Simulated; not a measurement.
# RbCu2S2, a composed functional: a self-consistent calculation at fixed positions

Program: an electronic-structure code (development build), plane waves with its own PAW datasets. The cell is a known structure type with other elements put in, then strained and with its atoms displaced. It was generated, and needn't be a real material.

## Input

Lengths are in Å, energies in eV and positions fractional. Keys for the starting density, mixing and convergence are left out.

```yaml
crystal:
  lattice:
    - [-0.0316, 3.986908, 0.001082]
    - [4.017695, -0.0316, 0.007593]
    - [1.9796, 1.975737, -7.183195]
  atoms:
    - { symbol: Rb, position: [0.052592, 0.021683, 0.967809] }
    - { symbol: Cu, position: [0.756927, 0.267922, 0.492192], spin: -1.0 }
    - { symbol: Cu, position: [0.236148, 0.727415, 0.509816], spin: 1.0 }
    - { symbol: S, position: [0.322714, 0.343799, 0.288441] }
    - { symbol: S, position: [0.670904, 0.679401, 0.733098] }
kpoints:
  mp_grid: { grid: [3, 3, 2], shift: [0, 0, 0] }
magnetization:
  spin_polarized: true
scf:
  occupations: { method: gaussian, width: 0.2406 }
hamiltonian:
  pseudopotentials: { kind: paw }
  xc:
    exchange: hjs_pbesol
    correlation: pbesol
    exx: { coeff: 0.341, omega: 0.215 }
basis:
  ecutwfc: 420
```

## Result

The hybrid ran on the mesh above. Its free energy and density were then corrected to a 5×5×3 mesh, by adding the change that a PBEsol run showed between the two meshes.

- Free energy: -18230.2334 eV per cell, -3646.0467 eV per atom (its zero depends on the PAW datasets)
- Valence electrons: 59
- k-points at the start of the run: 10
- Spin: collinear
- Total spin moment of the cell: about -0.3 μB

Electrons near each atom are the smooth valence density's integral over a sphere (radii in Å: Rb 1.40, Cu 1.40, S 1.32). The spheres may overlap, only waves up to 11 Å⁻¹ are summed, and the values aren't ionic charges. The spin moments are the program's own, from other spheres that don't overlap.

| Atom | Electrons | Spin moment, μB |
|---|---|---|
| Rb 1 | 7.46 | 0.00 |
| Cu 2 | 18.30 | -0.12 |
| Cu 3 | 18.28 | -0.01 |
| S 4 | 5.21 | -0.26 |
| S 5 | 5.22 | 0.10 |

Long-wave Fourier components of the smooth valence density, as its integral over the cell times exp(-iG·r), in electrons:

| h k l | d, Å | Re | Im |
|---|---|---|---|
| 0 0 1 | 7.188 | -30.3 | 1.90 |
| 0 1 0 | 3.873 | -2.34 | -0.51 |
| 0 1 1 | 3.865 | 2.06 | 1.17 |
| 1 0 0 | 3.842 | 3.81 | -1.74 |
| 1 0 1 | 3.841 | -0.87 | -0.45 |
| 0 0 2 | 3.594 | 29.4 | 2.49 |
| 0 1 -1 | 3.084 | 14.5 | -1.34 |
| 0 1 2 | 3.073 | 7.65 | 0.27 |
| 1 0 -1 | 3.066 | 5.24 | -1.80 |
| 1 0 2 | 3.064 | 6.85 | -0.19 |
| 1 -1 0 | 2.852 | -19.9 | -0.50 |
| 1 1 1 | 2.808 | -20.2 | -2.36 |
| 1 -1 1 | 2.653 | 30.3 | 0.04 |
| 1 -1 -1 | 2.649 | 29.9 | -1.12 |

This state isn't known to be the ground state.
